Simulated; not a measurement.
# Pb3Te4, r2SCAN: a self-consistent calculation at fixed positions

Program: an electronic-structure code (development build), plane waves with its own PAW datasets. The cell is a crystal's, with a point defect. It was generated, and needn't be a real material.

## Input

Lengths are in Å, energies in eV and positions fractional. Keys for the starting density, mixing and convergence are left out.

```yaml
crystal:
  lattice:
    - [-3.114437, 0.018753, 3.122051]
    - [3.11456, -6.230959, 3.084669]
    - [3.080275, 6.23418, 3.125395]
  atoms:
    - { symbol: Pb, position: [0.919234, 0.996431, 0.031183] }
    - { symbol: Pb, position: [0.028632, 0.492185, 0.463091] }
    - { symbol: Pb, position: [0.494014, 0.500958, 0.020757] }
    - { symbol: Te, position: [0.051375, 0.233449, 0.799094] }
    - { symbol: Te, position: [0.935922, 0.79194, 0.249057] }
    - { symbol: Te, position: [0.411942, 0.233806, 0.269211] }
    - { symbol: Te, position: [0.518577, 0.766984, 0.78975] }
kpoints:
  mp_grid: { grid: [4, 3, 3], shift: [0.0, 0.0, 0.5] }
magnetization:
  spin_polarized: false
scf:
  occupations: { method: fermi_dirac }
  lower_state_search: "off"
hamiltonian:
  pseudopotentials: { kind: paw }
  xc: r2scan
basis:
  ecutwfc: 500
```

## Result

- Free energy: -63741.4382 eV per cell, -9105.9197 eV per atom (its zero depends on the PAW datasets)
- Energy extrapolated to zero smearing: -63741.3571 eV per cell
- Valence electrons: 106
- k-points at the start of the run: 19
- Spin: not polarised

Electrons near each atom are the smooth valence density's integral over a sphere (radii in Å: Pb 1.40, Te 1.40). The spheres may overlap, only waves up to 11 Å⁻¹ are summed, and the values aren't ionic charges.

| Atom | Electrons |
|---|---|
| Pb 1 | 12.13 |
| Pb 2 | 11.96 |
| Pb 3 | 11.94 |
| Te 4 | 14.07 |
| Te 5 | 14.17 |
| Te 6 | 14.23 |
| Te 7 | 14.15 |

Long-wave Fourier components of the smooth valence density, as its integral over the cell times exp(-iG·r), in electrons:

| h k l | d, Å | Re | Im |
|---|---|---|---|
| 0 0 1 | 7.176 | 18.4 | -7.71 |
| 0 1 0 | 7.171 | -3.93 | -0.64 |
| 0 1 -1 | 6.232 | 12.4 | 2.12 |
| 1 0 0 | 4.410 | 8.86 | -1.34 |
| 0 1 1 | 4.386 | 9.57 | 1.33 |
| 1 0 1 | 3.769 | -7.11 | 1.60 |
| 1 -1 0 | 3.761 | 24.7 | 9.11 |
| 0 1 -2 | 3.756 | -18.6 | 2.82 |
| 0 2 -1 | 3.754 | 0.73 | 5.07 |
| 1 1 0 | 3.752 | -5.33 | 4.12 |
| 1 0 -1 | 3.745 | -9.20 | 9.36 |
| 1 -1 1 | 3.614 | -11.2 | 1.56 |
| 0 0 2 | 3.588 | -15.1 | 12.1 |
| 0 2 0 | 3.586 | -14.9 | 4.47 |

This state isn't known to be the ground state.
